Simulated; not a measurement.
# Sn4Sr4Li8S16Se, PBE: a self-consistent calculation at fixed positions

Program: an electronic-structure code (development build), plane waves with its own PAW datasets. The cell is a crystal's, with a point defect. It was generated, and needn't be a real material.

## Input

Lengths are in Å, energies in eV and positions fractional. Keys for the starting density, mixing and convergence are left out.

```yaml
crystal:
  lattice:
    - [-3.2602, 10.863392, 4.196359]
    - [9.667498, -3.291539, 3.269684]
    - [3.59435, 3.625689, -3.92684]
  atoms:
    - { symbol: Sn, position: [0.019886, 0.999363, 0.997497] }
    - { symbol: Sn, position: [0.002484, 0.507352, 0.493544] }
    - { symbol: Sn, position: [0.506018, 0.999569, 0.479926] }
    - { symbol: Sn, position: [0.493706, 0.484438, 0.01627] }
    - { symbol: Sr, position: [0.254029, 0.255407, 0.481299] }
    - { symbol: Sr, position: [0.254545, 0.747856, 0.979968] }
    - { symbol: Sr, position: [0.754621, 0.253748, 0.98518] }
    - { symbol: Sr, position: [0.750755, 0.767265, 0.507762] }
    - { symbol: Li, position: [0.125068, 0.382235, 0.002361] }
    - { symbol: Li, position: [0.122174, 0.8634, 0.511621] }
    - { symbol: Li, position: [0.614107, 0.362441, 0.510083] }
    - { symbol: Li, position: [0.626604, 0.875816, 1.2e-05] }
    - { symbol: Li, position: [0.376646, 0.112941, 0.986837] }
    - { symbol: Li, position: [0.379349, 0.62654, 0.480351] }
    - { symbol: Li, position: [0.877924, 0.147045, 0.498803] }
    - { symbol: Li, position: [0.869579, 0.61648, 0.016866] }
    - { symbol: S, position: [0.017909, 0.023484, 0.398578] }
    - { symbol: S, position: [0.017543, 0.511003, 0.865617] }
    - { symbol: S, position: [0.517554, 0.02612, 0.860798] }
    - { symbol: S, position: [0.519124, 0.513444, 0.380244] }
    - { symbol: S, position: [0.491623, 0.18268, 0.338716] }
    - { symbol: S, position: [0.493071, 0.699328, 0.821497] }
    - { symbol: S, position: [0.985065, 0.1893, 0.822769] }
    - { symbol: S, position: [0.985558, 0.692319, 0.342416] }
    - { symbol: S, position: [0.324982, 0.311943, 0.969571] }
    - { symbol: S, position: [0.314343, 0.80198, 0.455399] }
    - { symbol: S, position: [0.831134, 0.325153, 0.45682] }
    - { symbol: S, position: [0.807724, 0.801935, 0.971487] }
    - { symbol: S, position: [0.195556, 0.49477, 0.324377] }
    - { symbol: S, position: [0.184841, 0.980587, 0.806853] }
    - { symbol: S, position: [0.690834, 0.487188, 0.827495] }
    - { symbol: S, position: [0.690189, 0.982794, 0.337565] }
    - { symbol: Se, position: [0.449422, 0.18439, 0.643106] }
kpoints:
  mp_grid: { grid: [2, 2, 3], shift: [0.0, 0.0, 0.5] }
magnetization:
  spin_polarized: false
scf:
  occupations: { method: fermi_dirac }
  lower_state_search: "off"
hamiltonian:
  pseudopotentials: { kind: paw }
  xc: pbe
basis:
  ecutwfc: 420
```

## Result

- Free energy: -59843.0115 eV per cell, -1813.4246 eV per atom (its zero depends on the PAW datasets)
- Energy extrapolated to zero smearing: -59843.0017 eV per cell
- Valence electrons: 232
- k-points at the start of the run: 8
- Spin: not polarised

Electrons near each atom are the smooth valence density's integral over a sphere (radii in Å: Sn 1.40, Sr 1.40, Li 1.40, S 1.32, Se 1.40). The spheres may overlap, only waves up to 11 Å⁻¹ are summed, and the values aren't ionic charges.

| Atom | Electrons |
|---|---|
| Sn 1 | 12.31 |
| Sn 2 | 12.63 |
| Sn 3 | 12.67 |
| Sn 4 | 12.45 |
| Sr 5 | 8.02 |
| Sr 6 | 7.97 |
| Sr 7 | 7.97 |
| Sr 8 | 7.98 |
| Li 9 | 2.61 |
| Li 10 | 2.70 |
| Li 11 | 3.27 |
| Li 12 | 2.62 |
| Li 13 | 3.07 |
| Li 14 | 2.75 |
| Li 15 | 2.83 |
| Li 16 | 2.63 |
| S 17 | 5.25 |
| S 18 | 5.36 |
| S 19 | 5.40 |
| S 20 | 5.32 |
| S 21 | 6.01 |
| S 22 | 5.32 |
| S 23 | 5.33 |
| S 24 | 5.51 |
| S 25 | 5.47 |
| S 26 | 5.32 |
| S 27 | 5.47 |
| S 28 | 5.27 |
| S 29 | 5.35 |
| S 30 | 5.45 |
| S 31 | 5.32 |
| S 32 | 5.39 |
| Se 33 | 15.82 |

Long-wave Fourier components of the smooth valence density, as its integral over the cell times exp(-iG·r), in electrons:

| h k l | d, Å | Re | Im |
|---|---|---|---|
| 1 0 0 | 10.730 | -15.1 | -6.05 |
| 0 1 0 | 9.513 | 5.59 | -14.2 |
| 1 -1 0 | 9.510 | -2.71 | -15.9 |
| 0 0 1 | 6.209 | -11.7 | 10.9 |
| 1 0 1 | 5.992 | 9.73 | -6.52 |
| 1 1 0 | 5.933 | -10.1 | 12.1 |
| 2 -1 0 | 5.930 | -4.83 | 11.4 |
| 0 1 1 | 5.839 | 4.59 | 13.0 |
| 2 0 0 | 5.365 | 38.6 | 6.43 |
| 1 -2 0 | 5.305 | 14.3 | -5.70 |
| 1 -1 -1 | 5.262 | 14.2 | 7.09 |
| 1 -1 1 | 5.138 | 38.8 | 4.05 |
| 1 1 1 | 5.005 | 56.8 | -14.2 |
| 1 0 -1 | 4.915 | 4.65 | 9.30 |

This state isn't known to be the ground state.
